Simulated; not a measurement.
# Yb4Cd2Hg4, PBE: a self-consistent calculation at fixed positions

Program: an electronic-structure code (development build), plane waves with its own PAW datasets. The cell is a known structure type with other elements put in, at an estimated volume. It was generated, and needn't be a real material.

## Input

Lengths are in Å, energies in eV and positions fractional. Keys for the starting density, mixing and convergence are left out.

```yaml
crystal:
  lattice:
    - [4.567149, 0.0, 0.0]
    - [2.283575, -8.612356, 0.0]
    - [0.0, 0.0, -7.098345]
  atoms:
    - { symbol: Yb, position: [0.30247, 0.39506, 0.47018] }
    - { symbol: Yb, position: [0.69753, 0.60494, 0.97018] }
    - { symbol: Yb, position: [0.47879, 0.04242, 0.77876] }
    - { symbol: Yb, position: [0.52121, 0.95758, 0.27876] }
    - { symbol: Cd, position: [0.09896, 0.80208, 0.60448] }
    - { symbol: Cd, position: [0.90104, 0.19792, 0.10448] }
    - { symbol: Hg, position: [0.06721, 0.86558, 0.0] }
    - { symbol: Hg, position: [0.93279, 0.13442, 0.5] }
    - { symbol: Hg, position: [0.32152, 0.35696, 0.98907] }
    - { symbol: Hg, position: [0.67848, 0.64304, 0.48907] }
kpoints:
  mp_grid: { grid: [4, 2, 3], shift: [0.5, 0.5, 0.5] }
magnetization:
  spin_polarized: false
scf:
  occupations: { method: fermi_dirac }
  lower_state_search: "off"
hamiltonian:
  pseudopotentials: { kind: paw }
  xc: pbe
basis:
  ecutwfc: 420
```

## Result

- Free energy: -126945.8576 eV per cell, -12694.5858 eV per atom (its zero depends on the PAW datasets)
- Energy extrapolated to zero smearing: -126945.6257 eV per cell
- Valence electrons: 216
- k-points at the start of the run: 8
- Spin: not polarised

Electrons near each atom are the smooth valence density's integral over a sphere (radii in Å: Yb 1.40, Cd 1.40, Hg 1.40). The spheres may overlap, only waves up to 11 Å⁻¹ are summed, and the values aren't ionic charges.

| Atom | Electrons |
|---|---|
| Yb 1 | 21.93 |
| Yb 2 | 21.93 |
| Yb 3 | 22.02 |
| Yb 4 | 22.02 |
| Cd 5 | 18.82 |
| Cd 6 | 18.82 |
| Hg 7 | 18.70 |
| Hg 8 | 18.70 |
| Hg 9 | 18.67 |
| Hg 10 | 18.67 |

Long-wave Fourier components of the smooth valence density, as its integral over the cell times exp(-iG·r), in electrons:

| h k l | d, Å | Re | Im |
|---|---|---|---|
| 0 1 0 | 8.612 | 21.6 | 0.00 |
| 0 1 1 | 5.478 | -12.3 | -4.21 |
| 0 1 -1 | 5.478 | 12.3 | -4.21 |
| 1 0 0 | 4.415 | -9.69 | 0.00 |
| 1 1 0 | 4.415 | -9.67 | 0.00 |
| 0 2 0 | 4.306 | 6.55 | 0.00 |
| 1 0 1 | 3.749 | 11.0 | 9.14 |
| 1 0 -1 | 3.749 | -11.0 | 9.14 |
| 1 1 1 | 3.749 | -11.0 | -9.13 |
| 1 1 -1 | 3.749 | 11.0 | -9.13 |
| 0 2 1 | 3.682 | 11.5 | 4.28 |
| 0 2 -1 | 3.682 | -11.5 | 4.28 |
| 1 2 0 | 3.574 | 24.3 | 0.00 |
| 1 -1 0 | 3.574 | 24.3 | 0.00 |

This state isn't known to be the ground state.
